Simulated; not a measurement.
# F5NaBiCs2, PBEsol: a self-consistent calculation at fixed positions

Program: an electronic-structure code (development build), plane waves with its own PAW datasets. The cell is a crystal's, with a point defect. It was generated, and needn't be a real material.

## Input

Lengths are in Å, energies in eV and positions fractional. Keys for the starting density, mixing and convergence are left out.

```yaml
crystal:
  lattice:
    - [-0.041724, 4.52161, 4.529065]
    - [4.545773, -0.0206, 4.507941]
    - [4.530568, 4.485281, -0.005395]
  atoms:
    - { symbol: F, position: [0.715515, 0.280231, 0.235267] }
    - { symbol: F, position: [0.246827, 0.792709, 0.188816] }
    - { symbol: F, position: [0.224724, 0.80756, 0.768535] }
    - { symbol: F, position: [0.801312, 0.19087, 0.748353] }
    - { symbol: F, position: [0.805085, 0.72595, 0.218133] }
    - { symbol: Na, position: [0.528755, 0.529177, 0.473493] }
    - { symbol: Bi, position: [0.986556, 0.032138, 0.970751] }
    - { symbol: Cs, position: [0.279888, 0.256608, 0.242068] }
    - { symbol: Cs, position: [0.707648, 0.826699, 0.771198] }
kpoints:
  mp_grid: { grid: [4, 4, 4], shift: [0.0, 0.0, 0.5] }
magnetization:
  spin_polarized: false
scf:
  occupations: { method: gaussian, width: 0.0422 }
  lower_state_search: "off"
hamiltonian:
  pseudopotentials: { kind: paw }
  xc: pbesol
total_charge: -1
basis:
  ecutwfc: 420
```

## Result

- Free energy: -28888.2712 eV per cell, -3209.8079 eV per atom (its zero depends on the PAW datasets)
- Energy extrapolated to zero smearing: -28888.2712 eV per cell
- Valence electrons: 78
- k-points at the start of the run: 32
- Spin: not polarised

Electrons near each atom are the smooth valence density's integral over a sphere (radii in Å: F 0.96, Na 1.40, Bi 1.40, Cs 1.40). The spheres may overlap, only waves up to 11 Å⁻¹ are summed, and the values aren't ionic charges.

| Atom | Electrons |
|---|---|
| F 1 | 6.70 |
| F 2 | 6.72 |
| F 3 | 6.78 |
| F 4 | 6.86 |
| F 5 | 6.72 |
| Na 6 | 8.39 |
| Bi 7 | 13.47 |
| Cs 8 | 6.74 |
| Cs 9 | 6.76 |

Long-wave Fourier components of the smooth valence density, as its integral over the cell times exp(-iG·r), in electrons:

| h k l | d, Å | Re | Im |
|---|---|---|---|
| 1 0 0 | 5.270 | 5.35 | 7.90 |
| 0 1 0 | 5.238 | 10.4 | 4.58 |
| 0 0 1 | 5.214 | 9.91 | -5.19 |
| 1 1 1 | 5.206 | 6.26 | 8.42 |
| 0 1 1 | 4.559 | 15.2 | 11.5 |
| 1 1 0 | 4.521 | 26.0 | -2.72 |
| 1 0 1 | 4.513 | 14.7 | 3.58 |
| 1 -1 0 | 3.228 | 5.99 | -1.46 |
| 1 0 -1 | 3.220 | 15.7 | -5.85 |
| 1 2 1 | 3.201 | 15.2 | -2.23 |
| 2 1 1 | 3.200 | 15.6 | 0.65 |
| 0 1 -1 | 3.189 | 16.0 | -8.14 |
| 1 1 2 | 3.188 | 5.69 | -1.07 |
| 1 -1 -1 | 2.759 | 8.09 | 4.68 |

This state isn't known to be the ground state.
